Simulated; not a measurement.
# IrCs2Be6, PBE: a self-consistent calculation at fixed positions

Program: an electronic-structure code (development build), plane waves with its own PAW datasets. The cell is a known structure type with other elements put in, at an estimated volume. It was generated, and needn't be a real material.

## Input

Lengths are in Å, energies in eV and positions fractional. Keys for the starting density, mixing and convergence are left out.

```yaml
crystal:
  lattice:
    - [2.97104756, 5.14600379, 0.0]
    - [-2.97104756, 5.14600379, 0.0]
    - [0.0, 0.0, 4.77005336]
  atoms:
    - { symbol: Ir, position: [0.0, 0.0, 0.5] }
    - { symbol: Cs, position: [0.6667, 0.6666, 0.20338] }
    - { symbol: Cs, position: [0.3333, 0.3334, 0.79662] }
    - { symbol: Be, position: [0.15652, 0.15648, 0.2798] }
    - { symbol: Be, position: [0.687, 0.15652, 0.2798] }
    - { symbol: Be, position: [0.15648, 0.687, 0.2798] }
    - { symbol: Be, position: [0.313, 0.84352, 0.7202] }
    - { symbol: Be, position: [0.84352, 0.84348, 0.7202] }
    - { symbol: Be, position: [0.84348, 0.313, 0.7202] }
kpoints:
  mp_grid: { grid: [4, 4, 4], shift: [0.0, 0.0, 0.0] }
magnetization:
  spin_polarized: true
  magnetic_field: -119.95
scf:
  occupations: { method: fermi_dirac }
hamiltonian:
  pseudopotentials: { kind: paw }
  xc: pbe
basis:
  ecutwfc: 420
```

## Result

- Free energy: -23819.0433 eV per cell, -2646.5604 eV per atom (its zero depends on the PAW datasets)
- Energy extrapolated to zero smearing: -23818.9612 eV per cell
- Valence electrons: 47
- k-points at the start of the run: 24
- Spin: collinear, with every site's spin moment under 0.01 μB

Electrons near each atom are the smooth valence density's integral over a sphere (radii in Å: Ir 1.40, Cs 1.40, Be 1.31). The spheres may overlap, only waves up to 11 Å⁻¹ are summed, and the values aren't ionic charges.

| Atom | Electrons |
|---|---|
| Ir 1 | 17.16 |
| Cs 2 | 6.83 |
| Cs 3 | 6.83 |
| Be 4 | 2.39 |
| Be 5 | 2.39 |
| Be 6 | 2.39 |
| Be 7 | 2.39 |
| Be 8 | 2.39 |
| Be 9 | 2.39 |

Long-wave Fourier components of the smooth valence density, as its integral over the cell times exp(-iG·r), in electrons:

| h k l | d, Å | Re | Im |
|---|---|---|---|
| 0 1 0 | 5.146 | 10.1 | 0.00 |
| 1 0 0 | 5.146 | 10.1 | 0.00 |
| 1 1 0 | 5.146 | 10.1 | 0.00 |
| 0 0 1 | 4.770 | -12.0 | 0.00 |
| 0 1 1 | 3.498 | -7.50 | 0.00 |
| 0 1 -1 | 3.498 | -18.1 | 0.00 |
| 1 0 1 | 3.498 | -7.49 | 0.00 |
| 1 0 -1 | 3.498 | -18.1 | 0.00 |
| 1 1 1 | 3.498 | -18.1 | 0.00 |
| 1 1 -1 | 3.498 | -7.49 | 0.00 |
| 1 2 0 | 2.971 | 14.9 | 0.00 |
| 1 -1 0 | 2.971 | 14.9 | 0.00 |
| 2 1 0 | 2.971 | 14.9 | 0.00 |
| 0 2 0 | 2.573 | 5.48 | 0.00 |

This state isn't known to be the ground state.
